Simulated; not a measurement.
# Sb2TeS2, PBE: a self-consistent calculation at fixed positions

Program: an electronic-structure code (development build), plane waves with its own PAW datasets. The cell is a known structure type with other elements put in, then strained and with its atoms displaced. It was generated, and needn't be a real material.

## Input

Lengths are in Å, energies in eV and positions fractional. Keys for the starting density, mixing and convergence are left out.

```yaml
crystal:
  lattice:
    - [2.056493, 3.444438, -0.063653]
    - [-1.963358, 3.390666, -0.044774]
    - [-0.076185, -2.428044, 9.832435]
  atoms:
    - { symbol: Sb, position: [0.375574, 0.371549, 0.165424] }
    - { symbol: Sb, position: [0.620793, 0.580242, 0.78939] }
    - { symbol: Te, position: [0.214068, 0.20063, 0.614226] }
    - { symbol: S, position: [0.802311, 0.781713, 0.336582] }
    - { symbol: S, position: [0.01042, 0.967776, 0.978744] }
kpoints:
  mp_grid: { grid: [5, 5, 2], shift: [0.0, 0.0, 0.5] }
magnetization:
  spin_polarized: false
scf:
  occupations: { method: fermi_dirac }
  lower_state_search: "off"
hamiltonian:
  pseudopotentials: { kind: paw }
  xc: pbe
basis:
  ecutwfc: 420
```

## Result

- Free energy: -21753.6593 eV per cell, -4350.7319 eV per atom (its zero depends on the PAW datasets)
- Energy extrapolated to zero smearing: -21753.6575 eV per cell
- Valence electrons: 58
- k-points at the start of the run: 25
- Spin: not polarised

Electrons near each atom are the smooth valence density's integral over a sphere (radii in Å: Sb 1.40, Te 1.40, S 1.32). The spheres may overlap, only waves up to 11 Å⁻¹ are summed, and the values aren't ionic charges.

| Atom | Electrons |
|---|---|
| Sb 1 | 12.77 |
| Sb 2 | 12.99 |
| Te 3 | 14.09 |
| S 4 | 5.10 |
| S 5 | 5.21 |

Long-wave Fourier components of the smooth valence density, as its integral over the cell times exp(-iG·r), in electrons:

| h k l | d, Å | Re | Im |
|---|---|---|---|
| 0 0 1 | 9.792 | 1.85 | 7.38 |
| 0 0 2 | 4.896 | -12.2 | -12.1 |
| 1 0 0 | 3.471 | -7.47 | -7.51 |
| 1 0 -1 | 3.427 | -1.30 | 3.93 |
| 1 1 -1 | 3.405 | -10.2 | 6.37 |
| 0 1 0 | 3.398 | -8.29 | -8.42 |
| 0 1 -1 | 3.341 | -3.57 | 4.56 |
| 1 1 0 | 3.304 | -5.59 | -2.87 |
| 0 0 3 | 3.264 | -4.35 | 2.20 |
| 1 0 1 | 3.135 | -7.26 | 4.04 |
| 1 1 -2 | 3.134 | -5.45 | -6.05 |
| 0 1 1 | 3.094 | -6.47 | 3.34 |
| 1 0 -2 | 3.042 | 30.9 | -6.77 |
| 0 1 -2 | 2.969 | 30.8 | -2.46 |

This state isn't known to be the ground state.
